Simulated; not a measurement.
# Ni2SrTe2, r2SCAN: a self-consistent calculation at fixed positions

Program: an electronic-structure code (development build), plane waves with its own PAW datasets. The cell is a known structure type with other elements put in, then strained and with its atoms displaced. It was generated, and needn't be a real material.

## Input

Lengths are in Å, energies in eV and positions fractional. Keys for the starting density, mixing and convergence are left out.

```yaml
crystal:
  lattice:
    - [0.225671, 4.631388, 0.031937]
    - [4.52439, 0.225671, -0.026978]
    - [2.407621, 2.389948, -5.633857]
  atoms:
    - { symbol: Ni, position: [0.723519, 0.295172, 0.518895] }
    - { symbol: Ni, position: [0.232928, 0.713724, 0.517891] }
    - { symbol: Sr, position: [0.037265, 0.975415, 0.001663] }
    - { symbol: Te, position: [0.349605, 0.412682, 0.230409] }
    - { symbol: Te, position: [0.683644, 0.668578, 0.74162] }
kpoints:
  mp_grid: { grid: [4, 4, 3], shift: [0.0, 0.5, 0.0] }
magnetization:
  spin_polarized: false
scf:
  occupations: { method: gaussian, width: 0.1056 }
  lower_state_search: "off"
hamiltonian:
  pseudopotentials: { kind: paw }
  xc: r2scan
basis:
  ecutwfc: 500
```

## Result

- Free energy: -29236.8233 eV per cell, -5847.3647 eV per atom (its zero depends on the PAW datasets)
- Energy extrapolated to zero smearing: -29236.8108 eV per cell
- Valence electrons: 78
- k-points at the start of the run: 24
- Spin: not polarised

Electrons near each atom are the smooth valence density's integral over a sphere (radii in Å: Ni 1.38, Sr 1.40, Te 1.40). The spheres may overlap, only waves up to 11 Å⁻¹ are summed, and the values aren't ionic charges.

| Atom | Electrons |
|---|---|
| Ni 1 | 17.42 |
| Ni 2 | 17.51 |
| Sr 3 | 8.02 |
| Te 4 | 14.21 |
| Te 5 | 14.28 |

Long-wave Fourier components of the smooth valence density, as its integral over the cell times exp(-iG·r), in electrons:

| h k l | d, Å | Re | Im |
|---|---|---|---|
| 0 0 1 | 5.636 | -24.4 | 3.83 |
| 1 0 0 | 4.292 | -6.53 | -0.43 |
| 1 0 1 | 4.248 | -14.1 | -1.19 |
| 0 1 1 | 4.204 | -3.27 | 2.76 |
| 0 1 0 | 4.167 | -17.5 | 5.33 |
| 1 1 1 | 3.396 | -3.86 | -5.62 |
| 1 -1 0 | 3.076 | -3.53 | -3.37 |
| 1 0 -1 | 2.934 | 20.5 | -3.79 |
| 1 1 0 | 2.910 | 25.8 | 4.38 |
| 1 1 2 | 2.907 | 36.7 | -4.81 |
| 0 1 2 | 2.904 | 9.23 | 1.51 |
| 1 0 2 | 2.893 | 11.5 | -0.47 |
| 0 1 -1 | 2.868 | 22.7 | -2.89 |
| 0 0 2 | 2.818 | 12.5 | -9.33 |

This state isn't known to be the ground state.
